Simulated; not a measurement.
# Au2Sb4La2, PBE: a self-consistent calculation at fixed positions

Program: an electronic-structure code (development build), plane waves with its own PAW datasets. The cell is strained, with displaced atoms. It was generated, and needn't be a real material.

## Input

Lengths are in Å, energies in eV and positions fractional. Keys for the starting density, mixing and convergence are left out.

```yaml
crystal:
  lattice:
    - [4.512524, 0.06579, -0.057557]
    - [0.06579, 4.460695, -0.047084]
    - [-0.135354, -0.110725, 10.680464]
  atoms:
    - { symbol: Au, position: [0.763758, 0.233857, 0.006556] }
    - { symbol: Au, position: [0.231943, 0.704937, 0.979798] }
    - { symbol: Sb, position: [0.241455, 0.262037, 0.174437] }
    - { symbol: Sb, position: [0.778953, 0.705299, 0.841101] }
    - { symbol: La, position: [0.234531, 0.215739, 0.754789] }
    - { symbol: La, position: [0.798211, 0.780095, 0.244701] }
    - { symbol: Sb, position: [0.765361, 0.268493, 0.489225] }
    - { symbol: Sb, position: [0.234858, 0.760414, 0.493381] }
kpoints:
  mp_grid: { grid: [4, 4, 2], shift: [0.0, 0.0, 0.5] }
magnetization:
  spin_polarized: false
scf:
  occupations: { method: methfessel_paxton, width: 0.039 }
  lower_state_search: "off"
hamiltonian:
  pseudopotentials: { kind: paw }
  xc: pbe
basis:
  ecutwfc: 420
```

## Result

- Free energy: -64742.1590 eV per cell, -8092.7699 eV per atom (its zero depends on the PAW datasets)
- Energy extrapolated to zero smearing: -64742.1591 eV per cell
- Valence electrons: 120
- k-points at the start of the run: 16
- Spin: not polarised

Electrons near each atom are the smooth valence density's integral over a sphere (radii in Å: Au 1.40, Sb 1.40, La 1.40). The spheres may overlap, only waves up to 11 Å⁻¹ are summed, and the values aren't ionic charges.

| Atom | Electrons |
|---|---|
| Au 1 | 17.88 |
| Au 2 | 17.95 |
| Sb 3 | 13.19 |
| Sb 4 | 13.31 |
| La 5 | 8.19 |
| La 6 | 8.24 |
| Sb 7 | 13.04 |
| Sb 8 | 13.05 |

Long-wave Fourier components of the smooth valence density, as its integral over the cell times exp(-iG·r), in electrons:

| h k l | d, Å | Re | Im |
|---|---|---|---|
| 0 0 1 | 10.676 | 22.7 | -0.71 |
| 0 0 2 | 5.338 | 28.7 | 6.58 |
| 1 0 0 | 4.510 | 10.7 | -0.38 |
| 0 1 0 | 4.459 | -4.65 | -0.83 |
| 1 0 -1 | 4.192 | 6.51 | 1.06 |
| 0 1 -1 | 4.144 | 5.46 | 2.24 |
| 1 0 1 | 4.118 | -2.16 | 0.93 |
| 0 1 1 | 4.085 | -13.4 | -2.19 |
| 0 0 3 | 3.559 | -15.1 | 3.06 |
| 1 0 -2 | 3.488 | 13.8 | 0.66 |
| 0 1 -2 | 3.457 | 16.6 | 4.09 |
| 1 0 2 | 3.403 | -10.8 | 3.85 |
| 0 1 2 | 3.388 | -22.5 | -1.98 |
| 1 1 0 | 3.218 | 15.6 | 3.31 |

This state isn't known to be the ground state.
